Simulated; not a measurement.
# GeLiGa, r2SCAN: a self-consistent calculation at fixed positions

Program: an electronic-structure code (development build), plane waves with its own PAW datasets. The cell is a known structure type with other elements put in, at an estimated volume. It was generated, and needn't be a real material.

## Input

Lengths are in Å, energies in eV and positions fractional. Keys for the starting density, mixing and convergence are left out.

```yaml
crystal:
  lattice:
    - [0.0, 3.131994, 3.131994]
    - [3.131994, 0.0, 3.131994]
    - [3.131994, 3.131994, 0.0]
  atoms:
    - { symbol: Ge, position: [0.5, 0.5, 0.5] }
    - { symbol: Li, position: [0.0, 0.0, 0.0] }
    - { symbol: Ga, position: [0.25, 0.25, 0.25] }
kpoints:
  mp_grid: { grid: [5, 5, 5], shift: [0.0, 0.0, 0.0] }
magnetization:
  spin_polarized: false
scf:
  occupations: { method: gaussian, width: 0.0147 }
  lower_state_search: "off"
hamiltonian:
  pseudopotentials: { kind: paw }
  xc: r2scan
basis:
  ecutwfc: 500
```

## Result

- Free energy: -8298.8552 eV per cell, -2766.2851 eV per atom (its zero depends on the PAW datasets)
- Energy extrapolated to zero smearing: -8298.8550 eV per cell
- Valence electrons: 30
- k-points at the start of the run: 10
- Spin: not polarised

Electrons near each atom are the smooth valence density's integral over a sphere (radii in Å: Ge 1.40, Li 1.40, Ga 1.40). The spheres may overlap, only waves up to 11 Å⁻¹ are summed, and the values aren't ionic charges.

| Atom | Electrons |
|---|---|
| Ge 1 | 12.85 |
| Li 2 | 2.66 |
| Ga 3 | 12.02 |

Long-wave Fourier components of the smooth valence density, as the integral over the cell of the density times exp(-iG·r), in electrons:

| h k l | d, Å | Re | Im |
|---|---|---|---|
| 0 0 1 | 3.616 | -8.69 | -9.97 |
| 0 1 0 | 3.616 | -8.69 | -9.97 |
| 1 0 0 | 3.616 | -8.69 | -9.97 |
| 1 1 1 | 3.616 | -8.69 | 9.97 |
| 0 1 1 | 3.132 | 2.44 | 0.00 |
| 1 0 1 | 3.132 | 2.44 | 0.00 |
| 1 1 0 | 3.132 | 2.44 | 0.00 |
| 0 1 -1 | 2.215 | 16.9 | 0.00 |
| 1 0 -1 | 2.215 | 16.9 | 0.00 |
| 1 1 2 | 2.215 | 16.9 | 0.00 |
| 1 2 1 | 2.215 | 16.9 | 0.00 |
| 1 -1 0 | 2.215 | 16.9 | 0.00 |
| 2 1 1 | 2.215 | 16.9 | 0.00 |
| 0 1 2 | 1.889 | -5.45 | 6.56 |

This state isn't known to be the ground state.
